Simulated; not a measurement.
# ZrS2K, PBE0: a self-consistent calculation at fixed positions

Program: an electronic-structure code (development build), plane waves with its own PAW datasets. The cell is a known structure type with other elements put in, then strained and with its atoms displaced. It was generated, and needn't be a real material.

## Input

Lengths are in Å, energies in eV and positions fractional. Keys for the starting density, mixing and convergence are left out.

```yaml
crystal:
  lattice:
    - [1.696505, 3.014674, 0.004199]
    - [-1.787095, 3.066977, 0.008298]
    - [0.021612, -2.012104, 7.683891]
  atoms:
    - { symbol: Zr, position: [0.998758, 0.034934, 0.98839] }
    - { symbol: S, position: [0.608485, 0.639657, 0.826322] }
    - { symbol: K, position: [0.835167, 0.838982, 0.495323] }
    - { symbol: S, position: [0.404451, 0.411115, 0.197494] }
kpoints:
  mp_grid: { grid: [4, 4, 1], shift: [0, 0, 0] }
magnetization:
  spin_polarized: false
scf:
  occupations: { method: fermi_dirac }
hamiltonian:
  pseudopotentials: { kind: paw }
  xc: pbe0
basis:
  ecutwfc: 420
```

## Result

The hybrid ran on the mesh above. Its free energy and density were then corrected to a 6×6×3 mesh, by adding the change that a PBE run showed between the two meshes.

- Free energy: -7535.4775 eV per cell, -1883.8694 eV per atom (its zero depends on the PAW datasets)
- Valence electrons: 33
- k-points at the start of the run: 10
- Spin: not polarised

Electrons near each atom are the smooth valence density's integral over a sphere (radii in Å: Zr 1.40, S 1.32, K 1.40). The spheres may overlap, only waves up to 11 Å⁻¹ are summed, and the values aren't ionic charges.

| Atom | Electrons |
|---|---|
| Zr 1 | 10.39 |
| S 2 | 5.78 |
| K 3 | 7.89 |
| S 4 | 5.53 |

Long-wave Fourier components of the smooth valence density, as its integral over the cell times exp(-iG·r), in electrons:

| h k l | d, Å | Re | Im |
|---|---|---|---|
| 0 0 1 | 7.688 | 6.81 | 0.18 |
| 0 0 2 | 3.844 | 8.17 | 2.25 |
| 0 1 0 | 3.037 | 4.45 | 3.73 |
| 1 1 -1 | 3.012 | 3.47 | -5.74 |
| 1 0 0 | 2.959 | 4.13 | 4.56 |
| 0 1 -1 | 2.956 | 4.45 | -6.00 |
| 1 1 0 | 2.942 | 4.49 | 3.00 |
| 1 0 -1 | 2.888 | 4.23 | -4.48 |
| 0 1 1 | 2.708 | -1.03 | -3.82 |
| 1 1 -2 | 2.685 | -0.70 | 2.53 |
| 1 0 1 | 2.650 | -0.71 | -3.10 |
| 0 0 3 | 2.563 | -3.02 | 1.49 |
| 0 1 -2 | 2.546 | 10.7 | 1.77 |
| 1 1 1 | 2.543 | 10.3 | -5.41 |

This state isn't known to be the ground state.
